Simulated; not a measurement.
# Au4Cs4O4, PBE: a self-consistent calculation at fixed positions

Program: an electronic-structure code (development build), plane waves with its own PAW datasets. The cell is a known structure type with other elements put in, then strained and with its atoms displaced. It was generated, and needn't be a real material.

## Input

Lengths are in Å, energies in eV and positions fractional. Keys for the starting density, mixing and convergence are left out.

```yaml
crystal:
  lattice:
    - [-0.03814, 0.030161, 5.873446]
    - [4.839533, -4.938374, 2.87999]
    - [4.915354, 4.976054, -2.943351]
  atoms:
    - { symbol: Au, position: [0.394231, 0.2049, 0.493849] }
    - { symbol: Au, position: [0.392855, 0.494915, 0.790086] }
    - { symbol: Au, position: [0.106942, 0.793815, 0.498665] }
    - { symbol: Au, position: [0.101433, 0.502462, 0.205398] }
    - { symbol: Cs, position: [0.746387, 0.1918, 0.184474] }
    - { symbol: Cs, position: [0.064348, 0.184783, 0.813869] }
    - { symbol: Cs, position: [0.750746, 0.80573, 0.812939] }
    - { symbol: Cs, position: [0.437695, 0.814992, 0.194063] }
    - { symbol: O, position: [0.245155, 0.197221, 0.192969] }
    - { symbol: O, position: [0.562814, 0.184581, 0.807511] }
    - { symbol: O, position: [0.245103, 0.805567, 0.806511] }
    - { symbol: O, position: [0.942261, 0.810275, 0.195523] }
kpoints:
  mp_grid: { grid: [4, 3, 3], shift: [0.0, 0.5, 0.0] }
magnetization:
  spin_polarized: false
scf:
  occupations: { method: fermi_dirac }
  lower_state_search: "off"
hamiltonian:
  pseudopotentials: { kind: paw }
  xc: pbe
basis:
  ecutwfc: 420
```

## Result

- Free energy: -77548.1335 eV per cell, -6462.3445 eV per atom (its zero depends on the PAW datasets)
- Energy extrapolated to zero smearing: -77548.1335 eV per cell
- Valence electrons: 136
- k-points at the start of the run: 19
- Spin: not polarised

Electrons near each atom are the smooth valence density's integral over a sphere (radii in Å: Au 1.40, Cs 1.40, O 0.95). The spheres may overlap, only waves up to 11 Å⁻¹ are summed, and the values aren't ionic charges.

| Atom | Electrons |
|---|---|
| Au 1 | 17.83 |
| Au 2 | 17.82 |
| Au 3 | 17.84 |
| Au 4 | 17.86 |
| Cs 5 | 6.76 |
| Cs 6 | 6.76 |
| Cs 7 | 6.76 |
| Cs 8 | 6.76 |
| O 9 | 5.60 |
| O 10 | 5.56 |
| O 11 | 5.57 |
| O 12 | 5.58 |

Long-wave Fourier components of the smooth valence density, as the integral over the cell of the density times exp(-iG·r), in electrons:

| h k l | d, Å | Re | Im |
|---|---|---|---|
| 0 0 1 | 6.990 | -6.45 | -0.77 |
| 0 1 0 | 6.936 | -5.90 | -0.17 |
| 1 0 0 | 5.080 | 0.54 | -38.7 |
| 1 0 -1 | 5.061 | 0.84 | 38.3 |
| 1 1 -1 | 5.034 | -0.05 | -37.1 |
| 1 1 0 | 5.003 | -0.58 | 38.1 |
| 0 1 -1 | 4.972 | -11.0 | -0.33 |
| 0 1 1 | 4.877 | -11.0 | -0.69 |
| 1 -1 0 | 3.555 | -0.41 | -10.8 |
| 1 0 1 | 3.549 | 0.52 | -9.40 |
| 1 1 -2 | 3.538 | 0.65 | -10.4 |
| 1 -1 -1 | 3.531 | 0.52 | 10.3 |
| 1 0 -2 | 3.530 | -0.68 | 10.8 |
| 1 1 1 | 3.505 | -0.70 | 11.2 |

This state isn't known to be the ground state.
